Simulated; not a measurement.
# AlCSiBOH3, PBEsol: a self-consistent calculation at fixed positions

Program: an electronic-structure code (development build), plane waves with its own PAW datasets. The system is an isolated atom, molecule or cluster in a periodic box.

## Input

Lengths are in Å, energies in eV and positions fractional. Keys for the starting density, mixing and convergence are left out.

```yaml
crystal:
  lattice:
    - [12.896548, 0.0, 0.0]
    - [0.0, 11.615067, 0.0]
    - [0.0, 0.0, 11.351806]
  atoms:
    - { symbol: Al, position: [0.390886274, 0.390924922, 0.439827506], spin: 0.0 }
    - { symbol: C, position: [0.488793241, 0.440432888, 0.524448148], spin: 0.0 }
    - { symbol: Si, position: [0.459224901, 0.560238095, 0.636307204], spin: 1.0 }
    - { symbol: B, position: [0.602892775, 0.393218508, 0.515064065], spin: 0.0 }
    - { symbol: O, position: [0.696936123, 0.354193705, 0.503023764], spin: 0.0 }
    - { symbol: H, position: [0.303063877, 0.342132477, 0.363692796], spin: 0.0 }
    - { symbol: H, position: [0.518864502, 0.657867523, 0.605837677], spin: 0.0 }
    - { symbol: H, position: [0.350197829, 0.587008301, 0.634955719], spin: 0.0 }
kpoints:
  mp_grid: { grid: [1, 1, 1], shift: [0.0, 0.0, 0.0] }
magnetization:
  spin_polarized: true
scf:
  occupations: { method: fermi_dirac }
hamiltonian:
  pseudopotentials: { kind: paw }
  xc: pbesol
basis:
  ecutwfc: 420
```

## Result

- Free energy: -2147.5341 eV per cell, -268.4418 eV per atom (its zero depends on the PAW datasets)
- Energy extrapolated to zero smearing: -2147.5326 eV per cell
- Valence electrons: 23
- k-points at the start of the run: 1
- Spin: collinear
- Total spin moment of the cell: about 1.0 μB

Electrons near each atom are the smooth valence density's integral over a sphere (radii in Å: Al 1.40, C 1.06, Si 1.40, B 1.15, O 0.95, H 0.66). The spheres may overlap, only waves up to 11 Å⁻¹ are summed, and the values aren't ionic charges. The spin moments are the program's own, from other spheres that don't overlap.

| Atom | Electrons | Spin moment, μB |
|---|---|---|
| Al 1 | 2.61 | 0.01 |
| C 2 | 4.09 | 0.02 |
| Si 3 | 3.82 | 0.04 |
| B 4 | 3.90 | 0.00 |
| O 5 | 5.71 | 0.00 |
| H 6 | 0.67 | 0.00 |
| H 7 | 0.75 | 0.02 |
| H 8 | 0.73 | 0.01 |

Long-wave Fourier components of the smooth valence density, as its integral over the cell times exp(-iG·r), in electrons:

| h k l | d, Å | Re | Im |
|---|---|---|---|
| 1 0 0 | 12.896 | -15.5 | 3.20 |
| 0 1 0 | 11.615 | -16.7 | -7.70 |
| 0 0 1 | 11.352 | -19.4 | 3.47 |
| 1 1 0 | 8.631 | 16.4 | 1.76 |
| 1 -1 0 | 8.631 | 7.54 | -4.75 |
| 1 0 1 | 8.521 | 12.6 | -7.67 |
| 1 0 -1 | 8.521 | 13.1 | -0.70 |
| 0 1 1 | 8.118 | 11.6 | 4.67 |
| 0 1 -1 | 8.118 | 16.4 | 10.8 |
| 1 1 1 | 6.870 | -12.8 | 3.05 |
| 1 1 -1 | 6.870 | -15.8 | -5.70 |
| 1 -1 1 | 6.870 | -7.25 | 7.26 |
| 1 -1 -1 | 6.870 | -3.59 | 4.37 |
| 2 0 0 | 6.448 | 2.60 | -0.79 |

This state isn't known to be the ground state.
